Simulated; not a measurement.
# C2H4, ωPBEh: a self-consistent calculation at fixed positions

Program: an electronic-structure code (development build), plane waves with its own PAW datasets. The system is an isolated atom, molecule or cluster in a periodic box.

## Input

Lengths are in Å, energies in eV and positions fractional. Keys for the starting density, mixing and convergence are left out.

```yaml
crystal:
  lattice:
    - [11.340655, 0.0, 0.0]
    - [0.0, 11.915015, 0.0]
    - [0.0, 0.0, 10.335068]
  atoms:
    - { symbol: C, position: [0.523659734, 0.549666043, 0.497063462] }
    - { symbol: C, position: [0.478339389, 0.446480616, 0.503613062] }
    - { symbol: H, position: [0.599235723, 0.566893532, 0.43975806] }
    - { symbol: H, position: [0.482836457, 0.618554446, 0.549590573] }
    - { symbol: H, position: [0.400764277, 0.433034454, 0.56024194] }
    - { symbol: H, position: [0.520016331, 0.381445554, 0.449918813] }
kpoints:
  mp_grid: { grid: [1, 1, 1], shift: [0, 0, 0] }
magnetization:
  spin_polarized: false
scf:
  occupations: { method: gaussian, width: 0.0104 }
hamiltonian:
  pseudopotentials: { kind: paw }
  xc: wpbeh
basis:
  ecutwfc: 420
```

## Result

- Free energy: -565.7921 eV per cell, -94.2987 eV per atom (its zero depends on the PAW datasets)
- Valence electrons: 12
- k-points at the start of the run: 1
- Spin: not polarised

Electrons near each atom are the smooth valence density's integral over a sphere (radii in Å: C 1.06, H 0.66). The spheres may overlap, only waves up to 11 Å⁻¹ are summed, and the values aren't ionic charges.

| Atom | Electrons |
|---|---|
| C 1 | 4.60 |
| C 2 | 4.61 |
| H 3 | 0.91 |
| H 4 | 0.88 |
| H 5 | 0.90 |
| H 6 | 0.91 |

Long-wave Fourier components of the smooth valence density, as its integral over the cell times exp(-iG·r), in electrons:

| h k l | d, Å | Re | Im |
|---|---|---|---|
| 0 1 0 | 11.915 | -10.6 | -0.09 |
| 1 0 0 | 11.341 | -11.1 | 0.07 |
| 0 0 1 | 10.335 | -11.2 | 0.02 |
| 1 1 0 | 8.215 | 9.17 | 0.03 |
| 1 -1 0 | 8.215 | 10.4 | -0.15 |
| 0 1 1 | 7.807 | 9.87 | 0.07 |
| 0 1 -1 | 7.807 | 9.94 | 0.10 |
| 1 0 1 | 7.639 | 10.8 | -0.08 |
| 1 0 -1 | 7.639 | 10.0 | -0.05 |
| 1 1 1 | 6.431 | -8.90 | -0.01 |
| 1 1 -1 | 6.431 | -8.35 | -0.03 |
| 1 -1 1 | 6.431 | -10.2 | 0.16 |
| 1 -1 -1 | 6.431 | -9.35 | 0.12 |
| 0 2 0 | 5.957 | 6.98 | 0.14 |

This state isn't known to be the ground state.
